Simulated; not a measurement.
# Y2Sb2Ni2, a composed functional +U: a self-consistent calculation at fixed positions

Program: an electronic-structure code (development build), plane waves with its own PAW datasets. The cell is a crystal's, with a point defect. It was generated, and needn't be a real material.

## Input

Lengths are in Å, energies in eV and positions fractional. Keys for the starting density, mixing and convergence are left out.

```yaml
crystal:
  lattice:
    - [-3.162243, 0.048872, 3.068908]
    - [3.17678, 0.014766, 3.083445]
    - [-0.034106, 6.25901, 0.063638]
  atoms:
    - { symbol: "Y", position: [0.019474, 0.039086, 0.490575], spin: 0.0 }
    - { symbol: Sb, position: [0.503936, 0.539454, 0.021283], spin: 0.0 }
    - { symbol: "Y", position: [0.997301, 0.997152, 0.98275], spin: 0.0 }
    - { symbol: Sb, position: [0.506094, 0.511066, 0.491674], spin: 0.0 }
    - { symbol: Ni, position: [0.024612, 0.495441, 0.261536], spin: 2.0 }
    - { symbol: Ni, position: [0.51326, 0.017722, 0.774731], spin: 2.0 }
kpoints:
  mp_grid: { grid: [4, 4, 3], shift: [0.5, 0.0, 0.5] }
magnetization:
  spin_polarized: true
scf:
  occupations: { method: fermi_dirac }
hamiltonian:
  pseudopotentials: { kind: paw }
  xc: { exchange: { b88: 0.27, rpw86: 0.73 }, correlation: pbe }
  hubbard:
    projectors: all-electron-ortho-atomic
    sites: [{ species: Ni, l: d, u_eff: 2.9 }]
basis:
  ecutwfc: 420
```

## Result

- Free energy: -32536.7587 eV per cell, -5422.7931 eV per atom (its zero depends on the PAW datasets)
- Energy extrapolated to zero smearing: -32536.6990 eV per cell
- Valence electrons: 88
- k-points at the start of the run: 24
- Spin: collinear, with every site's spin moment under 0.01 μB

Electrons near each atom are the smooth valence density's integral over a sphere (radii in Å: Y 1.40, Sb 1.40, Ni 1.38). The spheres may overlap, only waves up to 11 Å⁻¹ are summed, and the values aren't ionic charges.

| Atom | Electrons |
|---|---|
| Y 1 | 9.12 |
| Sb 2 | 13.30 |
| Y 3 | 9.17 |
| Sb 4 | 13.27 |
| Ni 5 | 18.01 |
| Ni 6 | 17.90 |

Long-wave Fourier components of the smooth valence density, as the integral over the cell of the density times exp(-iG·r), in electrons:

| h k l | d, Å | Re | Im |
|---|---|---|---|
| 0 0 1 | 6.258 | 1.26 | -2.12 |
| 0 1 0 | 4.425 | -7.83 | -0.30 |
| 1 0 0 | 4.404 | -8.07 | -1.18 |
| 1 0 1 | 3.640 | -6.81 | -26.0 |
| 0 1 1 | 3.625 | 5.39 | 34.8 |
| 0 1 -1 | 3.601 | 2.46 | -28.3 |
| 1 0 -1 | 3.564 | 0.23 | 28.0 |
| 1 -1 0 | 3.169 | 1.64 | 5.22 |
| 0 0 2 | 3.129 | 1.85 | 6.65 |
| 1 1 0 | 3.076 | 0.80 | -0.75 |
| 1 -1 1 | 2.840 | 1.74 | -0.65 |
| 1 -1 -1 | 2.815 | -4.45 | 2.11 |
| 1 1 1 | 2.783 | -2.42 | -0.13 |
| 1 1 -1 | 2.738 | 0.26 | 1.77 |

This state isn't known to be the ground state.
